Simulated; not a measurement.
# Sn4Na4N4Be4Li4P4, PBE: a self-consistent calculation at fixed positions

Program: an electronic-structure code (development build), plane waves with its own PAW datasets. The cell is a stack of two films. It was generated, and needn't be a real material.

## Input

Lengths are in Å, energies in eV and positions fractional. Keys for the starting density, mixing and convergence are left out.

```yaml
crystal:
  lattice:
    - [3.496462, -0.112599, 0.131921]
    - [0.943447, -3.226157, -0.000501]
    - [1.268145, 0.32998, 32.280556]
  atoms:
    - { symbol: Sn, position: [0.621521, 0.373541, 0.260617] }
    - { symbol: Sn, position: [0.537176, 0.411507, 0.541413] }
    - { symbol: Sn, position: [0.613189, 0.405201, 0.127906] }
    - { symbol: Sn, position: [0.558796, 0.445996, 0.398629] }
    - { symbol: Na, position: [0.900515, 0.766715, 0.053171] }
    - { symbol: Na, position: [0.933019, 0.73945, 0.335357] }
    - { symbol: Na, position: [0.193014, 0.103333, 0.191997] }
    - { symbol: Na, position: [0.261524, 0.071272, 0.473723] }
    - { symbol: "N", position: [0.298433, 0.047803, 0.012268] }
    - { symbol: "N", position: [0.219869, 0.071715, 0.291719] }
    - { symbol: "N", position: [0.938228, 0.728726, 0.158216] }
    - { symbol: "N", position: [0.930048, 0.701418, 0.429159] }
    - { symbol: Be, position: [0.969769, 0.092009, 0.745294] }
    - { symbol: Be, position: [0.039134, 0.103721, 0.968678] }
    - { symbol: Be, position: [0.560236, 0.624652, 0.750645] }
    - { symbol: Be, position: [0.534538, 0.68265, 0.956204] }
    - { symbol: Li, position: [0.041909, 0.693943, 0.679809] }
    - { symbol: Li, position: [0.029809, 0.763219, 0.885069] }
    - { symbol: Li, position: [0.512443, 0.115463, 0.610962] }
    - { symbol: Li, position: [0.561153, 0.085186, 0.82829] }
    - { symbol: P, position: [0.032688, 0.623477, 0.58528] }
    - { symbol: P, position: [0.025, 0.64026, 0.800367] }
    - { symbol: P, position: [0.518655, 0.118755, 0.708968] }
    - { symbol: P, position: [0.464493, 0.168749, 0.91275] }
kpoints:
  mp_grid: { grid: [5, 6, 1], shift: [0.0, 0.0, 0.5] }
magnetization:
  spin_polarized: false
scf:
  occupations: { method: fermi_dirac }
  lower_state_search: "off"
hamiltonian:
  pseudopotentials: { kind: paw }
  xc: pbe
basis:
  ecutwfc: 420
```

## Result

- Free energy: -35786.0523 eV per cell, -1491.0855 eV per atom (its zero depends on the PAW datasets)
- Energy extrapolated to zero smearing: -35785.9669 eV per cell
- Valence electrons: 152
- k-points at the start of the run: 16
- Spin: not polarised

Electrons near each atom are the smooth valence density's integral over a sphere (radii in Å: Sn 1.40, Na 1.40, N 1.02, Be 1.31, Li 1.40, P 1.39). The spheres may overlap, only waves up to 11 Å⁻¹ are summed, and the values aren't ionic charges.

| Atom | Electrons |
|---|---|
| Sn 1 | 12.29 |
| Sn 2 | 12.68 |
| Sn 3 | 12.35 |
| Sn 4 | 12.40 |
| Na 5 | 8.40 |
| Na 6 | 8.58 |
| Na 7 | 8.70 |
| Na 8 | 8.44 |
| N 9 | 4.56 |
| N 10 | 4.69 |
| N 11 | 4.75 |
| N 12 | 4.73 |
| Be 13 | 2.47 |
| Be 14 | 2.32 |
| Be 15 | 2.40 |
| Be 16 | 2.09 |
| Li 17 | 3.15 |
| Li 18 | 3.18 |
| Li 19 | 3.33 |
| Li 20 | 3.29 |
| P 21 | 5.04 |
| P 22 | 4.59 |
| P 23 | 4.95 |
| P 24 | 4.69 |

Long-wave Fourier components of the smooth valence density, as its integral over the cell times exp(-iG·r), in electrons:

| h k l | d, Å | Re | Im |
|---|---|---|---|
| 0 0 1 | 32.203 | -11.6 | -31.9 |
| 0 0 2 | 16.102 | 1.44 | -2.87 |
| 0 0 3 | 10.734 | -10.1 | -4.20 |
| 0 0 4 | 8.051 | 0.54 | -3.28 |
| 0 0 5 | 6.441 | -0.32 | 7.90 |
| 0 0 6 | 5.367 | -6.42 | -3.65 |
| 0 0 7 | 4.600 | 19.0 | 4.00 |
| 0 0 8 | 4.025 | -5.08 | -20.0 |
| 0 0 9 | 3.578 | -5.74 | -12.1 |
| 1 0 1 | 3.326 | 16.6 | 1.95 |
| 1 0 0 | 3.316 | -9.47 | 5.97 |
| 1 0 2 | 3.301 | -3.14 | -2.53 |
| 1 0 -1 | 3.272 | 4.11 | 3.19 |
| 1 0 3 | 3.243 | 16.2 | -1.98 |

This state isn't known to be the ground state.
